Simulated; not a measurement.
# CoBr2O2H4, HSE06: a self-consistent calculation at fixed positions

Program: an electronic-structure code (development build), plane waves with its own PAW datasets. The cell is a known structure type with other elements put in, at an estimated volume. It was generated, and needn't be a real material.

## Input

Lengths are in Å, energies in eV and positions fractional. Keys for the starting density, mixing and convergence are left out.

```yaml
crystal:
  lattice:
    - [3.794583, 4.458944, 0.0]
    - [3.794583, -4.458944, 0.0]
    - [0.490806, 0.0, -3.688204]
  atoms:
    - { symbol: Co, position: [0.0, 0.0, 0.0] }
    - { symbol: Br, position: [0.2373, 0.2373, 0.4418] }
    - { symbol: Br, position: [0.7627, 0.7627, 0.5582] }
    - { symbol: O, position: [0.2378, 0.7622, 0.0] }
    - { symbol: O, position: [0.7622, 0.2378, 0.0] }
    - { symbol: H, position: [0.376155, 0.759709, 0.818848] }
    - { symbol: H, position: [0.240291, 0.623845, 0.181152] }
    - { symbol: H, position: [0.623845, 0.240291, 0.181152] }
    - { symbol: H, position: [0.759709, 0.376155, 0.818848] }
kpoints:
  mp_grid: { grid: [2, 2, 4], shift: [0, 0, 0] }
magnetization:
  spin_polarized: false
scf:
  occupations: { method: fermi_dirac, width: 0.013 }
hamiltonian:
  pseudopotentials: { kind: paw }
  xc: hse06
basis:
  ecutwfc: 420
```

## Result

The hybrid ran on the mesh above. Its free energy and density were then corrected to a 3×3×5 mesh, by adding the change that a PBE run showed between the two meshes.

- Free energy: -11893.5314 eV per cell, -1321.5035 eV per atom (its zero depends on the PAW datasets)
- Valence electrons: 47
- k-points at the start of the run: 9
- Spin: not polarised

Electrons near each atom are the smooth valence density's integral over a sphere (radii in Å: Co 1.39, Br 1.40, O 0.95, H 0.66). The spheres may overlap, only waves up to 11 Å⁻¹ are summed, and the values aren't ionic charges.

| Atom | Electrons |
|---|---|
| Co 1 | 16.21 |
| Br 2 | 6.12 |
| Br 3 | 6.12 |
| O 4 | 5.95 |
| O 5 | 5.95 |
| H 6 | 0.94 |
| H 7 | 0.94 |
| H 8 | 0.94 |
| H 9 | 0.94 |

Long-wave Fourier components of the smooth valence density, as its integral over the cell times exp(-iG·r), in electrons:

| h k l | d, Å | Re | Im |
|---|---|---|---|
| 1 0 0 | 5.750 | 16.1 | 0.00 |
| 0 1 0 | 5.750 | 16.1 | 0.00 |
| 1 -1 0 | 4.459 | 11.3 | 0.00 |
| 1 1 0 | 3.761 | 17.3 | 0.00 |
| 0 0 1 | 3.688 | 17.3 | 0.00 |
| 0 1 1 | 3.257 | 10.2 | 0.00 |
| 1 0 1 | 3.257 | 10.2 | 0.00 |
| 0 1 -1 | 2.971 | 14.7 | 0.00 |
| 1 0 -1 | 2.971 | 14.7 | 0.00 |
| 2 0 0 | 2.875 | -2.50 | 0.00 |
| 0 2 0 | 2.875 | -2.50 | 0.00 |
| 1 -1 1 | 2.842 | -1.88 | 0.00 |
| 1 -1 -1 | 2.842 | -1.88 | 0.00 |
| 1 1 1 | 2.826 | 26.7 | 0.00 |

This state isn't known to be the ground state.
